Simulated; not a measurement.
# Be2K2S8Pb, r2SCAN: a self-consistent calculation at fixed positions

Program: an electronic-structure code (development build), plane waves with its own PAW datasets. The cell is a known structure type with other elements put in, at an estimated volume. It was generated, and needn't be a real material.

## Input

Lengths are in Å, energies in eV and positions fractional. Keys for the starting density, mixing and convergence are left out.

```yaml
crystal:
  lattice:
    - [6.122804, 0.0, 0.0]
    - [-3.061402, 5.302506, 0.0]
    - [-3.061402, 1.767498, 7.66987]
  atoms:
    - { symbol: Be, position: [0.407, 0.593, 0.221] }
    - { symbol: Be, position: [0.593, 0.407, 0.779] }
    - { symbol: K, position: [0.206, 0.794, 0.618] }
    - { symbol: K, position: [0.794, 0.206, 0.382] }
    - { symbol: S, position: [0.33, 0.67, 0.99] }
    - { symbol: S, position: [0.67, 0.33, 0.01] }
    - { symbol: Pb, position: [0.0, 0.0, 0.0] }
    - { symbol: S, position: [0.277, 0.723, 0.293] }
    - { symbol: S, position: [0.277, 0.261, 0.293] }
    - { symbol: S, position: [0.739, 0.723, 0.293] }
    - { symbol: S, position: [0.723, 0.277, 0.707] }
    - { symbol: S, position: [0.261, 0.277, 0.707] }
    - { symbol: S, position: [0.723, 0.739, 0.707] }
kpoints:
  mp_grid: { grid: [4, 4, 3], shift: [0.0, 0.0, 0.5] }
magnetization:
  spin_polarized: false
scf:
  occupations: { method: fermi_dirac, width: 0.0117 }
  lower_state_search: "off"
hamiltonian:
  pseudopotentials: { kind: paw }
  xc: r2scan
basis:
  ecutwfc: 500
```

## Result

- Free energy: -22434.8935 eV per cell, -1725.7610 eV per atom (its zero depends on the PAW datasets)
- Energy extrapolated to zero smearing: -22434.8909 eV per cell
- Valence electrons: 84
- k-points at the start of the run: 17
- Spin: not polarised

Electrons near each atom are the smooth valence density's integral over a sphere (radii in Å: Be 1.31, K 1.40, S 1.32, Pb 1.40). The spheres may overlap, only waves up to 11 Å⁻¹ are summed, and the values aren't ionic charges.

| Atom | Electrons |
|---|---|
| Be 1 | 4.94 |
| Be 2 | 4.94 |
| K 3 | 7.92 |
| K 4 | 7.92 |
| S 5 | 5.27 |
| S 6 | 5.27 |
| Pb 7 | 11.80 |
| S 8 | 5.35 |
| S 9 | 5.35 |
| S 10 | 5.35 |
| S 11 | 5.35 |
| S 12 | 5.35 |
| S 13 | 5.35 |

Long-wave Fourier components of the smooth valence density, as its integral over the cell times exp(-iG·r), in electrons:

| h k l | d, Å | Re | Im |
|---|---|---|---|
| 0 0 1 | 7.670 | 3.25 | 0.00 |
| 0 1 0 | 5.167 | 4.34 | 0.00 |
| 1 0 0 | 5.167 | 4.34 | 0.00 |
| 1 -1 -1 | 5.167 | 4.35 | 0.00 |
| 0 1 1 | 4.816 | 4.21 | 0.00 |
| 1 0 -1 | 4.816 | 4.21 | 0.00 |
| 1 -1 0 | 4.816 | 4.21 | 0.00 |
| 0 1 -1 | 3.899 | 4.03 | 0.00 |
| 1 0 1 | 3.899 | 4.03 | 0.00 |
| 1 -1 -2 | 3.899 | 4.03 | 0.00 |
| 0 0 2 | 3.835 | -3.31 | 0.00 |
| 1 -1 1 | 3.475 | 16.7 | 0.00 |
| 0 1 2 | 3.475 | 16.7 | 0.00 |
| 1 0 -2 | 3.475 | 16.7 | 0.00 |

This state isn't known to be the ground state.
